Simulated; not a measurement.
# F4As2, PBEsol: a self-consistent calculation at fixed positions

Program: an electronic-structure code (development build), plane waves with its own PAW datasets. The cell is a known structure type with other elements put in, at an estimated volume. It was generated, and needn't be a real material.

## Input

Lengths are in Å, energies in eV and positions fractional. Keys for the starting density, mixing and convergence are left out.

```yaml
crystal:
  lattice:
    - [5.093406, 0.0, 0.0]
    - [0.0, 5.093406, 0.0]
    - [0.0, 0.0, 3.430599]
  atoms:
    - { symbol: F, position: [0.305, 0.305, 0.0] }
    - { symbol: F, position: [0.195, 0.805, 0.5] }
    - { symbol: F, position: [0.695, 0.695, 0.0] }
    - { symbol: F, position: [0.805, 0.195, 0.5] }
    - { symbol: As, position: [0.0, 0.0, 0.0] }
    - { symbol: As, position: [0.5, 0.5, 0.5] }
kpoints:
  mp_grid: { grid: [4, 4, 5], shift: [0.5, 0.5, 0.5] }
magnetization:
  spin_polarized: false
scf:
  occupations: { method: fermi_dirac, width: 0.0177 }
  lower_state_search: "off"
hamiltonian:
  pseudopotentials: { kind: paw }
  xc: pbesol
basis:
  ecutwfc: 420
```

## Result

- Free energy: -12823.4422 eV per cell, -2137.2404 eV per atom (its zero depends on the PAW datasets)
- Energy extrapolated to zero smearing: -12823.4383 eV per cell
- Valence electrons: 58
- k-points at the start of the run: 9
- Spin: not polarised

Electrons near each atom are the smooth valence density's integral over a sphere (radii in Å: F 0.96, As 1.40). The spheres may overlap, only waves up to 11 Å⁻¹ are summed, and the values aren't ionic charges.

| Atom | Electrons |
|---|---|
| F 1 | 6.64 |
| F 2 | 6.64 |
| F 3 | 6.64 |
| F 4 | 6.64 |
| As 5 | 13.60 |
| As 6 | 13.60 |

Long-wave Fourier components of the smooth valence density, as its integral over the cell times exp(-iG·r), in electrons:

| h k l | d, Å | Re | Im |
|---|---|---|---|
| 1 1 0 | 3.602 | 24.4 | 0.00 |
| 1 -1 0 | 3.602 | 24.4 | 0.00 |
| 0 1 1 | 2.845 | 12.0 | 0.00 |
| 0 1 -1 | 2.845 | 12.0 | 0.00 |
| 1 0 1 | 2.845 | 12.0 | 0.00 |
| 1 0 -1 | 2.845 | 12.0 | 0.00 |
| 0 2 0 | 2.547 | 2.57 | 0.00 |
| 2 0 0 | 2.547 | 2.57 | 0.00 |
| 1 1 1 | 2.484 | -17.0 | 0.00 |
| 1 1 -1 | 2.484 | -17.0 | 0.00 |
| 1 -1 1 | 2.484 | 17.0 | 0.00 |
| 1 -1 -1 | 2.484 | 17.0 | 0.00 |
| 1 2 0 | 2.278 | 10.9 | 0.00 |
| 1 -2 0 | 2.278 | -10.9 | 0.00 |

This state isn't known to be the ground state.
